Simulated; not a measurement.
# GeI2F6, PBE with spin-orbit coupling: a self-consistent calculation at fixed positions

Program: an electronic-structure code (development build), plane waves with its own PAW datasets. The cell is a known structure type with other elements put in, at an estimated volume. It was generated, and needn't be a real material.

## Input

Lengths are in Å, energies in eV and positions fractional. Keys for the starting density, mixing and convergence are left out.

```yaml
crystal:
  lattice:
    - [0.0, 4.436383, 4.436383]
    - [4.436383, 0.0, 4.436383]
    - [4.436383, 4.436383, 0.0]
  atoms:
    - { symbol: Ge, position: [0.0, 0.0, 0.0] }
    - { symbol: I, position: [0.25, 0.25, 0.25] }
    - { symbol: I, position: [0.75, 0.75, 0.75] }
    - { symbol: F, position: [0.8, 0.2, 0.2] }
    - { symbol: F, position: [0.2, 0.8, 0.2] }
    - { symbol: F, position: [0.2, 0.8, 0.8] }
    - { symbol: F, position: [0.8, 0.2, 0.8] }
    - { symbol: F, position: [0.2, 0.2, 0.8] }
    - { symbol: F, position: [0.8, 0.8, 0.2] }
kpoints:
  mp_grid: { grid: [4, 4, 4], shift: [0.0, 0.0, 0.0] }
magnetization:
  noncollinear: true
  spin_orbit: true
scf:
  occupations: { method: fermi_dirac }
hamiltonian:
  pseudopotentials: { kind: paw_fr }
  xc: pbe
basis:
  ecutwfc: 420
```

## Result

- Free energy: -24172.8218 eV per cell, -2685.8691 eV per atom (its zero depends on the PAW datasets)
- Energy extrapolated to zero smearing: -24172.6277 eV per cell
- Valence electrons: 90
- k-points at the start of the run: 8
- Spin: spinor wavefunctions, with every site's spin moment under 0.01 μB

Electrons near each atom are the smooth valence density's integral over a sphere (radii in Å: Ge 1.40, I 1.40, F 0.96). The spheres may overlap, only waves up to 11 Å⁻¹ are summed, and the values aren't ionic charges.

| Atom | Electrons |
|---|---|
| Ge 1 | 15.78 |
| I 2 | 14.67 |
| I 3 | 14.67 |
| F 4 | 6.72 |
| F 5 | 6.72 |
| F 6 | 6.72 |
| F 7 | 6.72 |
| F 8 | 6.72 |
| F 9 | 6.72 |

Long-wave Fourier components of the smooth valence density, as its integral over the cell times exp(-iG·r), in electrons:

| h k l | d, Å | Re | Im |
|---|---|---|---|
| 0 0 1 | 5.123 | 23.7 | 0.00 |
| 0 1 0 | 5.123 | 23.7 | 0.00 |
| 1 0 0 | 5.123 | 23.7 | 0.00 |
| 1 1 1 | 5.123 | 23.7 | 0.00 |
| 0 1 1 | 4.436 | 0.54 | 0.00 |
| 1 0 1 | 4.436 | 0.54 | 0.00 |
| 1 1 0 | 4.436 | 0.54 | 0.00 |
| 0 1 -1 | 3.137 | 23.5 | 0.00 |
| 1 0 -1 | 3.137 | 23.5 | 0.00 |
| 1 1 2 | 3.137 | 23.5 | 0.00 |
| 1 2 1 | 3.137 | 23.5 | 0.00 |
| 1 -1 0 | 3.137 | 23.5 | 0.00 |
| 2 1 1 | 3.137 | 23.5 | 0.00 |
| 0 1 2 | 2.675 | 6.90 | 0.00 |

This state isn't known to be the ground state.
